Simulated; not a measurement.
# Ir2P2, a composed functional: a self-consistent calculation at fixed positions

Program: an electronic-structure code (development build), plane waves with its own PAW datasets. The cell is a known structure type with other elements put in, at an estimated volume. It was generated, and needn't be a real material.

## Input

Lengths are in Å, energies in eV and positions fractional. Keys for the starting density, mixing and convergence are left out.

```yaml
crystal:
  lattice:
    - [4.468948, 0.0, 0.0]
    - [0.0, 2.776822, 0.0]
    - [0.0, 0.0, 4.84733]
  atoms:
    - { symbol: Ir, position: [0.25, 0.5, 0.667] }
    - { symbol: Ir, position: [0.75, 0.5, 0.333] }
    - { symbol: P, position: [0.25, 0.0, 0.167] }
    - { symbol: P, position: [0.75, 0.0, 0.833] }
kpoints:
  mp_grid: { grid: [4, 6, 4], shift: [0.0, 0.5, 0.0] }
magnetization:
  spin_polarized: false
scf:
  occupations: { method: fermi_dirac }
  lower_state_search: "off"
hamiltonian:
  pseudopotentials: { kind: paw }
  xc: { exchange: r2scan, correlation: pbe }
basis:
  ecutwfc: 500
```

## Result

- Free energy: -25409.2052 eV per cell, -6352.3013 eV per atom (its zero depends on the PAW datasets)
- Energy extrapolated to zero smearing: -25409.1560 eV per cell
- Valence electrons: 44
- k-points at the start of the run: 27
- Spin: not polarised

Electrons near each atom are the smooth valence density's integral over a sphere (radii in Å: Ir 1.40, P 1.39). The spheres may overlap, only waves up to 11 Å⁻¹ are summed, and the values aren't ionic charges.

| Atom | Electrons |
|---|---|
| Ir 1 | 15.93 |
| Ir 2 | 15.93 |
| P 3 | 4.46 |
| P 4 | 4.46 |

Long-wave Fourier components of the smooth valence density, as its integral over the cell times exp(-iG·r), in electrons:

| h k l | d, Å | Re | Im |
|---|---|---|---|
| 0 0 1 | 4.847 | -10.3 | 0.00 |
| 1 0 1 | 3.286 | 15.2 | 0.00 |
| 1 0 -1 | 3.286 | -15.2 | 0.00 |
| 0 1 0 | 2.777 | -15.6 | 0.00 |
| 0 0 2 | 2.424 | -8.69 | 0.00 |
| 0 1 1 | 2.409 | 8.53 | 0.00 |
| 0 1 -1 | 2.409 | 8.53 | 0.00 |
| 2 0 0 | 2.235 | -15.0 | 0.00 |
| 1 0 2 | 2.131 | -11.8 | 0.00 |
| 1 0 -2 | 2.131 | 11.8 | 0.00 |
| 1 1 1 | 2.121 | -11.8 | 0.00 |
| 1 1 -1 | 2.121 | 11.8 | 0.00 |
| 1 -1 1 | 2.121 | -11.8 | 0.00 |
| 1 -1 -1 | 2.121 | 11.8 | 0.00 |

This state isn't known to be the ground state.
